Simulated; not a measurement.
# CoSb, PBE +U: a self-consistent calculation at fixed positions

Program: an electronic-structure code (development build), plane waves with its own PAW datasets. The cell is a known structure type with other elements put in, at an estimated volume. It was generated, and needn't be a real material.

## Input

Lengths are in Å, energies in eV and positions fractional. Keys for the starting density, mixing and convergence are left out.

```yaml
crystal:
  lattice:
    - [0.0, 2.76670935, 2.76670935]
    - [2.76670935, 0.0, 2.76670935]
    - [2.76670935, 2.76670935, 0.0]
  atoms:
    - { symbol: Co, position: [0.0, 0.0, 0.0], spin: 4.0 }
    - { symbol: Sb, position: [0.5, 0.5, 0.5] }
kpoints:
  mp_grid: { grid: [6, 6, 6], shift: [0.0, 0.0, 0.0] }
magnetization:
  spin_polarized: true
scf:
  occupations: { method: gaussian, width: 0.0632 }
hamiltonian:
  pseudopotentials: { kind: paw }
  xc: pbe
  hubbard:
    projectors: all-electron-ortho-atomic
    sites: [{ species: Co, l: d, u_eff: 3.0 }]
basis:
  ecutwfc: 420
```

## Result

- Free energy: -11608.3572 eV per cell, -5804.1786 eV per atom (its zero depends on the PAW datasets)
- Energy extrapolated to zero smearing: -11608.3556 eV per cell
- Valence electrons: 32
- k-points at the start of the run: 112 (the crystal's symmetry wasn't imposed)
- Spin: collinear
- Total spin moment of the cell: about 1.6 μB

Electrons near each atom are the smooth valence density's integral over a sphere (radii in Å: Co 1.39, Sb 1.40). The spheres may overlap, only waves up to 11 Å⁻¹ are summed, and the values aren't ionic charges. The spin moments are the program's own, from other spheres that don't overlap.

| Atom | Electrons | Spin moment, μB |
|---|---|---|
| Co 1 | 16.29 | 1.75 |
| Sb 2 | 13.05 | -0.12 |

Eigenvalues of the Hubbard occupation matrices (spin up; spin down):

- Co 1 3d: 0.91 0.93 0.98 0.98 0.99; 0.04 0.20 0.82 0.97 0.97

Long-wave Fourier components of the smooth valence density, as the integral over the cell of the density times exp(-iG·r), in electrons:

| h k l | d, Å | Re | Im |
|---|---|---|---|
| 0 0 1 | 3.195 | 3.65 | 0.00 |
| 0 1 0 | 3.195 | 3.65 | 0.00 |
| 1 0 0 | 3.195 | 3.65 | 0.00 |
| 1 1 1 | 3.195 | 3.65 | 0.00 |
| 0 1 1 | 2.767 | 20.2 | 0.00 |
| 1 0 1 | 2.767 | 20.3 | 0.00 |
| 1 1 0 | 2.767 | 20.3 | 0.00 |
| 0 1 -1 | 1.956 | 15.1 | 0.00 |
| 1 0 -1 | 1.956 | 15.1 | 0.00 |
| 1 1 2 | 1.956 | 15.1 | 0.00 |
| 1 -1 0 | 1.956 | 15.1 | 0.00 |
| 1 2 1 | 1.956 | 15.1 | 0.00 |
| 2 1 1 | 1.956 | 15.1 | 0.00 |
| 0 1 2 | 1.668 | 3.41 | 0.00 |

This state isn't known to be the ground state.
